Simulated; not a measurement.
# Ga3Nb, r2SCAN: a self-consistent calculation at fixed positions

Program: an electronic-structure code (development build), plane waves with its own PAW datasets. The cell is a known structure type with other elements put in, at an estimated volume. It was generated, and needn't be a real material.

## Input

Lengths are in Å, energies in eV and positions fractional. Keys for the starting density, mixing and convergence are left out.

```yaml
crystal:
  lattice:
    - [0.0, 3.83025828, 0.0]
    - [3.83025828, 0.0, 0.0]
    - [1.91512914, 1.91512914, -4.51748124]
  atoms:
    - { symbol: Ga, position: [0.5, 0.5, 0.0] }
    - { symbol: Nb, position: [0.0, 0.0, 0.0] }
    - { symbol: Ga, position: [0.75, 0.25, 0.5] }
    - { symbol: Ga, position: [0.25, 0.75, 0.5] }
kpoints:
  mp_grid: { grid: [5, 5, 4], shift: [0.0, 0.0, 0.0] }
magnetization:
  spin_polarized: false
scf:
  occupations: { method: tetrahedron }
  lower_state_search: "off"
hamiltonian:
  pseudopotentials: { kind: paw }
  xc: r2scan
basis:
  ecutwfc: 500
```

## Result

- Free energy: -15935.7171 eV per cell, -3983.9293 eV per atom (its zero depends on the PAW datasets)
- Valence electrons: 52
- k-points at the start of the run: 33
- Spin: not polarised

Electrons near each atom are the smooth valence density's integral over a sphere (radii in Å: Ga 1.40, Nb 1.40). The spheres may overlap, only waves up to 11 Å⁻¹ are summed, and the values aren't ionic charges.

| Atom | Electrons |
|---|---|
| Ga 1 | 12.17 |
| Nb 2 | 11.33 |
| Ga 3 | 12.11 |
| Ga 4 | 12.11 |

Long-wave Fourier components of the smooth valence density, as its integral over the cell times exp(-iG·r), in electrons:

| h k l | d, Å | Re | Im |
|---|---|---|---|
| 0 0 1 | 4.518 | -1.33 | 0.00 |
| 0 1 0 | 3.526 | -1.86 | 0.00 |
| 0 1 1 | 3.526 | -1.86 | 0.00 |
| 1 0 0 | 3.526 | -1.86 | 0.00 |
| 1 0 1 | 3.526 | -1.86 | 0.00 |
| 1 1 1 | 2.708 | -2.61 | 0.00 |
| 1 -1 0 | 2.708 | -2.61 | 0.00 |
| 0 1 2 | 2.368 | -3.03 | 0.00 |
| 0 1 -1 | 2.368 | -3.03 | 0.00 |
| 1 0 2 | 2.368 | -3.03 | 0.00 |
| 1 0 -1 | 2.368 | -3.03 | 0.00 |
| 1 1 0 | 2.323 | 28.0 | 0.00 |
| 1 1 2 | 2.323 | 28.0 | 0.00 |
| 1 -1 1 | 2.323 | 28.0 | 0.00 |

This state isn't known to be the ground state.
